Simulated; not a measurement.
# In3La, PBE: a self-consistent calculation at fixed positions

Program: an electronic-structure code (development build), plane waves with its own PAW datasets. The cell is a known structure type with other elements put in, at an estimated volume. It was generated, and needn't be a real material.

## Input

Lengths are in Å, energies in eV and positions fractional. Keys for the starting density, mixing and convergence are left out.

```yaml
crystal:
  lattice:
    - [4.682265, 0.0, 0.0]
    - [0.0, 4.682265, 0.0]
    - [0.0, 0.0, 4.682265]
  atoms:
    - { symbol: In, position: [0.0, 0.5, 0.5] }
    - { symbol: In, position: [0.5, 0.0, 0.5] }
    - { symbol: In, position: [0.5, 0.5, 0.0] }
    - { symbol: La, position: [0.0, 0.0, 0.0] }
kpoints:
  mp_grid: { grid: [4, 4, 4], shift: [0.0, 0.0, 0.0] }
magnetization:
  spin_polarized: false
scf:
  occupations: { method: fermi_dirac }
  lower_state_search: "off"
hamiltonian:
  pseudopotentials: { kind: paw }
  xc: pbe
basis:
  ecutwfc: 420
```

## Result

- Free energy: -23045.5600 eV per cell, -5761.3900 eV per atom (its zero depends on the PAW datasets)
- Energy extrapolated to zero smearing: -23045.5234 eV per cell
- Valence electrons: 50
- k-points at the start of the run: 10
- Spin: not polarised

Electrons near each atom are the smooth valence density's integral over a sphere (radii in Å: In 1.40, La 1.40). The spheres may overlap, only waves up to 11 Å⁻¹ are summed, and the values aren't ionic charges.

| Atom | Electrons |
|---|---|
| In 1 | 11.49 |
| In 2 | 11.49 |
| In 3 | 11.49 |
| La 4 | 8.30 |

Long-wave Fourier components of the smooth valence density, as its integral over the cell times exp(-iG·r), in electrons:

| h k l | d, Å | Re | Im |
|---|---|---|---|
| 0 0 1 | 4.682 | -3.13 | 0.00 |
| 0 1 0 | 4.682 | -3.13 | 0.00 |
| 1 0 0 | 4.682 | -3.13 | 0.00 |
| 0 1 1 | 3.311 | -3.60 | 0.00 |
| 0 1 -1 | 3.311 | -3.60 | 0.00 |
| 1 0 1 | 3.311 | -3.60 | 0.00 |
| 1 0 -1 | 3.311 | -3.60 | 0.00 |
| 1 1 0 | 3.311 | -3.60 | 0.00 |
| 1 -1 0 | 3.311 | -3.60 | 0.00 |
| 1 1 1 | 2.703 | 23.7 | 0.00 |
| 1 1 -1 | 2.703 | 23.7 | 0.00 |
| 1 -1 1 | 2.703 | 23.7 | 0.00 |
| 1 -1 -1 | 2.703 | 23.7 | 0.00 |
| 0 0 2 | 2.341 | 19.8 | 0.00 |

This state isn't known to be the ground state.
